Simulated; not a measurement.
# NbCrF6, PBE +U: a self-consistent calculation at fixed positions

Program: an electronic-structure code (development build), plane waves with its own PAW datasets. The cell is strained, with displaced atoms. It was generated, and needn't be a real material.

## Input

Lengths are in Å, energies in eV and positions fractional. Keys for the starting density, mixing and convergence are left out.

```yaml
crystal:
  lattice:
    - [0.065404, 5.597698, -0.027028]
    - [5.648509, 0.065404, -0.061773]
    - [2.904081, 2.85217, -4.195329]
  atoms:
    - { symbol: Nb, position: [0.012042, 0.996346, 0.989585], spin: 1.0 }
    - { symbol: Cr, position: [0.498936, 0.500854, 0.003595], spin: -3.0 }
    - { symbol: F, position: [0.251986, 0.251302, 0.992888], spin: 0.0 }
    - { symbol: F, position: [0.251157, 0.757745, 0.00058], spin: 0.0 }
    - { symbol: F, position: [0.746936, 0.755047, 0.008369], spin: 0.0 }
    - { symbol: F, position: [0.758834, 0.243562, 0.009592], spin: 0.0 }
    - { symbol: F, position: [0.222083, 0.223188, 0.56868], spin: 0.0 }
    - { symbol: F, position: [0.774348, 0.793031, 0.426536], spin: 0.0 }
kpoints:
  mp_grid: { grid: [4, 4, 4], shift: [0.0, 0.0, 0.5] }
magnetization:
  spin_polarized: true
scf:
  occupations: { method: fermi_dirac }
  lower_state_search: "off"
hamiltonian:
  pseudopotentials: { kind: paw }
  xc: pbe
  hubbard:
    projectors: all-electron-ortho-atomic
    sites: [{ species: Cr, l: d, u_eff: 6.38 }]
basis:
  ecutwfc: 420
```

## Result

- Free energy: -12782.5192 eV per cell, -1597.8149 eV per atom (its zero depends on the PAW datasets)
- Energy extrapolated to zero smearing: -12782.5004 eV per cell
- Valence electrons: 69
- k-points at the start of the run: 32
- Spin: collinear
- Total spin moment of the cell: about -3.0 μB

Electrons near each atom are the smooth valence density's integral over a sphere (radii in Å: Nb 1.40, Cr 1.40, F 0.96). The spheres may overlap, only waves up to 11 Å⁻¹ are summed, and the values aren't ionic charges. The spin moments are the program's own, from other spheres that don't overlap.

| Atom | Electrons | Spin moment, μB |
|---|---|---|
| Nb 1 | 12.86 | 0.35 |
| Cr 2 | 13.12 | -3.12 |
| F 3 | 6.77 | 0.02 |
| F 4 | 6.83 | 0.04 |
| F 5 | 6.78 | 0.03 |
| F 6 | 6.79 | 0.03 |
| F 7 | 6.85 | -0.02 |
| F 8 | 6.80 | -0.02 |

Eigenvalues of the Hubbard occupation matrices (spin up; spin down):

- Cr 2 3d: 0.02 0.02 0.05 0.05 0.10; 0.14 0.98 0.98 0.99 0.99

Long-wave Fourier components of the smooth valence density, as its integral over the cell times exp(-iG·r), in electrons:

| h k l | d, Å | Re | Im |
|---|---|---|---|
| 0 1 1 | 4.717 | 1.83 | 0.92 |
| 1 0 1 | 4.660 | 2.64 | 0.12 |
| 0 1 0 | 4.621 | 1.46 | 0.11 |
| 1 0 0 | 4.620 | 0.13 | -0.70 |
| 0 0 1 | 4.150 | 33.3 | -0.31 |
| 1 1 1 | 4.021 | 31.4 | -1.00 |
| 1 -1 0 | 3.930 | 31.1 | 0.69 |
| 1 1 2 | 2.921 | 6.17 | -0.60 |
| 1 -1 -1 | 2.866 | 5.43 | -0.96 |
| 1 1 0 | 2.856 | 5.47 | -0.13 |
| 1 -1 1 | 2.841 | 6.06 | -0.19 |
| 0 2 1 | 2.823 | 4.56 | 0.38 |
| 2 0 1 | 2.798 | 4.51 | 0.74 |
| 0 1 2 | 2.506 | -7.93 | 1.40 |

This state isn't known to be the ground state.
